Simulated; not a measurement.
# Te4Ca4Sn4, r2SCAN: a self-consistent calculation at fixed positions

Program: an electronic-structure code (development build), plane waves with its own PAW datasets. The cell is a known structure type with other elements put in, at an estimated volume. It was generated, and needn't be a real material.

## Input

Lengths are in Å, energies in eV and positions fractional. Keys for the starting density, mixing and convergence are left out.

```yaml
crystal:
  lattice:
    - [7.959334, 0.0, 0.0]
    - [0.0, 4.907066, 0.0]
    - [0.0, 0.0, 8.475468]
  atoms:
    - { symbol: Te, position: [0.7073, 0.25, 0.5897] }
    - { symbol: Te, position: [0.7927, 0.75, 0.0897] }
    - { symbol: Te, position: [0.2073, 0.25, 0.9103] }
    - { symbol: Te, position: [0.2927, 0.75, 0.4103] }
    - { symbol: Ca, position: [0.4948, 0.25, 0.1921] }
    - { symbol: Ca, position: [0.0052, 0.75, 0.6921] }
    - { symbol: Ca, position: [0.9948, 0.25, 0.3079] }
    - { symbol: Ca, position: [0.5052, 0.75, 0.8079] }
    - { symbol: Sn, position: [0.8219, 0.25, 0.9212] }
    - { symbol: Sn, position: [0.6781, 0.75, 0.4212] }
    - { symbol: Sn, position: [0.3219, 0.25, 0.5788] }
    - { symbol: Sn, position: [0.1781, 0.75, 0.0788] }
kpoints:
  mp_grid: { grid: [3, 4, 2], shift: [0.5, 0.5, 0.5] }
magnetization:
  spin_polarized: false
scf:
  occupations: { method: fermi_dirac }
  lower_state_search: "off"
hamiltonian:
  pseudopotentials: { kind: paw }
  xc: r2scan
basis:
  ecutwfc: 500
```

## Result

- Free energy: -59423.8404 eV per cell, -4951.9867 eV per atom (its zero depends on the PAW datasets)
- Energy extrapolated to zero smearing: -59423.7243 eV per cell
- Valence electrons: 160
- k-points at the start of the run: 4
- Spin: not polarised

Electrons near each atom are the smooth valence density's integral over a sphere (radii in Å: Te 1.40, Ca 1.40, Sn 1.40). The spheres may overlap, only waves up to 11 Å⁻¹ are summed, and the values aren't ionic charges.

| Atom | Electrons |
|---|---|
| Te 1 | 14.18 |
| Te 2 | 14.18 |
| Te 3 | 14.18 |
| Te 4 | 14.18 |
| Ca 5 | 8.38 |
| Ca 6 | 8.38 |
| Ca 7 | 8.38 |
| Ca 8 | 8.38 |
| Sn 9 | 12.35 |
| Sn 10 | 12.35 |
| Sn 11 | 12.35 |
| Sn 12 | 12.35 |

Long-wave Fourier components of the smooth valence density, as its integral over the cell times exp(-iG·r), in electrons:

| h k l | d, Å | Re | Im |
|---|---|---|---|
| 1 0 1 | 5.802 | 18.6 | 0.00 |
| 1 0 -1 | 5.802 | 18.6 | 0.00 |
| 0 1 1 | 4.247 | 19.0 | 0.00 |
| 0 1 -1 | 4.247 | -19.0 | 0.00 |
| 0 0 2 | 4.238 | 22.4 | 0.00 |
| 2 0 0 | 3.980 | -37.2 | 0.00 |
| 1 1 1 | 3.747 | -5.84 | 0.00 |
| 1 1 -1 | 3.747 | -5.84 | 0.00 |
| 1 -1 1 | 3.747 | 5.84 | 0.00 |
| 1 -1 -1 | 3.747 | 5.84 | 0.00 |
| 1 0 2 | 3.741 | 9.01 | 0.00 |
| 1 0 -2 | 3.741 | -9.01 | 0.00 |
| 2 0 1 | 3.602 | -0.65 | 0.00 |
| 2 0 -1 | 3.602 | 0.65 | 0.00 |

This state isn't known to be the ground state.
